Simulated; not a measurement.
# Pt4AgLi7, r2SCAN: a self-consistent calculation at fixed positions

Program: an electronic-structure code (development build), plane waves with its own PAW datasets. The cell is a crystal's, with a point defect. It was generated, and needn't be a real material.

## Input

Lengths are in Å, energies in eV and positions fractional. Keys for the starting density, mixing and convergence are left out.

```yaml
crystal:
  lattice:
    - [6.304761, 3.755935, 0.067977]
    - [-2.079733, 3.718083, 0.164876]
    - [-0.061598, 0.206485, 5.292434]
  atoms:
    - { symbol: Pt, position: [0.991761, 0.983783, 0.032412] }
    - { symbol: Pt, position: [0.989844, 0.964533, 0.486997] }
    - { symbol: Pt, position: [0.49858, 0.501891, 0.005272] }
    - { symbol: Pt, position: [0.513269, 0.467538, 0.50945] }
    - { symbol: Ag, position: [0.169679, 0.490518, 0.23711] }
    - { symbol: Li, position: [0.163304, 0.539912, 0.74709] }
    - { symbol: Li, position: [0.675652, 0.047252, 0.28976] }
    - { symbol: Li, position: [0.663103, 0.024822, 0.726549] }
    - { symbol: Li, position: [0.321326, 0.009078, 0.256943] }
    - { symbol: Li, position: [0.328508, 0.004935, 0.754941] }
    - { symbol: Li, position: [0.816169, 0.488419, 0.254541] }
    - { symbol: Li, position: [0.814978, 0.455804, 0.780922] }
kpoints:
  mp_grid: { grid: [3, 4, 4], shift: [0.5, 0.5, 0.0] }
magnetization:
  spin_polarized: false
scf:
  occupations: { method: fermi_dirac, width: 0.0168 }
  lower_state_search: "off"
hamiltonian:
  pseudopotentials: { kind: paw }
  xc: r2scan
basis:
  ecutwfc: 500
```

## Result

- Free energy: -59191.6453 eV per cell, -4932.6371 eV per atom (its zero depends on the PAW datasets)
- Energy extrapolated to zero smearing: -59191.6424 eV per cell
- Valence electrons: 112
- k-points at the start of the run: 24
- Spin: not polarised

Electrons near each atom are the smooth valence density's integral over a sphere (radii in Å: Pt 1.40, Ag 1.40, Li 1.40). The spheres may overlap, only waves up to 11 Å⁻¹ are summed, and the values aren't ionic charges.

| Atom | Electrons |
|---|---|
| Pt 1 | 17.16 |
| Pt 2 | 17.15 |
| Pt 3 | 17.06 |
| Pt 4 | 17.09 |
| Ag 5 | 18.30 |
| Li 6 | 2.96 |
| Li 7 | 3.10 |
| Li 8 | 3.07 |
| Li 9 | 3.13 |
| Li 10 | 2.83 |
| Li 11 | 3.07 |
| Li 12 | 2.96 |

Long-wave Fourier components of the smooth valence density, as its integral over the cell times exp(-iG·r), in electrons:

| h k l | d, Å | Re | Im |
|---|---|---|---|
| 1 0 0 | 7.335 | 7.04 | -9.70 |
| 0 0 1 | 5.280 | 0.45 | -17.8 |
| 1 0 1 | 4.320 | -10.5 | -13.8 |
| 1 0 -1 | 4.251 | 12.2 | 7.83 |
| 0 1 0 | 4.249 | -13.2 | -0.57 |
| 1 1 0 | 3.719 | 38.4 | 17.7 |
| 2 0 0 | 3.668 | 34.8 | -10.1 |
| 1 -1 0 | 3.635 | 35.8 | 4.11 |
| 0 1 1 | 3.444 | -3.04 | 9.49 |
| 0 1 -1 | 3.191 | -1.70 | -6.81 |
| 1 1 1 | 3.157 | 9.66 | 0.44 |
| 1 -1 -1 | 3.079 | -9.51 | 3.87 |
| 2 0 1 | 3.037 | -8.80 | 5.26 |
| 2 0 -1 | 2.988 | 8.07 | -1.75 |

This state isn't known to be the ground state.
